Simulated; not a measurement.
# Eu2NiO4, a composed functional: a self-consistent calculation at fixed positions

Program: an electronic-structure code (development build), plane waves with its own PAW datasets. The cell is a known structure type with other elements put in, at an estimated volume. It was generated, and needn't be a real material.

## Input

Lengths are in Å, energies in eV and positions fractional. Keys for the starting density, mixing and convergence are left out.

```yaml
crystal:
  lattice:
    - [0.0, 3.99597688, 0.0]
    - [3.99597688, 0.0, 0.0]
    - [1.99798894, 1.99798894, -6.15952199]
  atoms:
    - { symbol: Eu, position: [0.35124, 0.35124, 0.29752] }
    - { symbol: Eu, position: [0.64876, 0.64876, 0.70248] }
    - { symbol: Ni, position: [0.0, 0.0, 0.0] }
    - { symbol: O, position: [0.5, 0.0, 0.0] }
    - { symbol: O, position: [0.0, 0.5, 0.0] }
    - { symbol: O, position: [0.75, 0.25, 0.5] }
    - { symbol: O, position: [0.25, 0.75, 0.5] }
kpoints:
  mp_grid: { grid: [5, 5, 3], shift: [0.5, 0.5, 0.5] }
magnetization:
  spin_polarized: false
scf:
  occupations: { method: fermi_dirac }
  lower_state_search: "off"
hamiltonian:
  pseudopotentials: { kind: paw }
  xc:
    exchange: { pbe: { weight: 1.0, kappa: 1.297, mu: 0.1663 } }
    correlation: pbe
basis:
  ecutwfc: 420
```

## Result

- Free energy: -25488.6341 eV per cell, -3641.2334 eV per atom (its zero depends on the PAW datasets)
- Energy extrapolated to zero smearing: -25487.8449 eV per cell
- Valence electrons: 76
- k-points at the start of the run: 24
- Spin: not polarised

Electrons near each atom are the smooth valence density's integral over a sphere (radii in Å: Eu 1.40, Ni 1.38, O 0.95). The spheres may overlap, only waves up to 11 Å⁻¹ are summed, and the values aren't ionic charges.

| Atom | Electrons |
|---|---|
| Eu 1 | 14.69 |
| Eu 2 | 14.69 |
| Ni 3 | 17.73 |
| O 4 | 5.58 |
| O 5 | 5.58 |
| O 6 | 5.64 |
| O 7 | 5.64 |

Long-wave Fourier components of the smooth valence density, as its integral over the cell times exp(-iG·r), in electrons:

| h k l | d, Å | Re | Im |
|---|---|---|---|
| 0 0 1 | 6.160 | 8.06 | 0.00 |
| 0 1 1 | 3.801 | 1.20 | 0.00 |
| 0 1 0 | 3.801 | 1.20 | 0.00 |
| 1 0 0 | 3.801 | 1.20 | 0.00 |
| 1 0 1 | 3.801 | 1.20 | 0.00 |
| 0 0 2 | 3.080 | 15.7 | 0.00 |
| 0 1 2 | 2.864 | 30.5 | 0.00 |
| 0 1 -1 | 2.864 | 30.5 | 0.00 |
| 1 0 2 | 2.864 | 30.5 | 0.00 |
| 1 0 -1 | 2.864 | 30.5 | 0.00 |
| 1 1 1 | 2.826 | 14.0 | 0.00 |
| 1 -1 0 | 2.826 | 14.0 | 0.00 |
| 1 1 2 | 2.568 | 7.78 | 0.00 |
| 1 -1 1 | 2.568 | 7.78 | 0.00 |

This state isn't known to be the ground state.
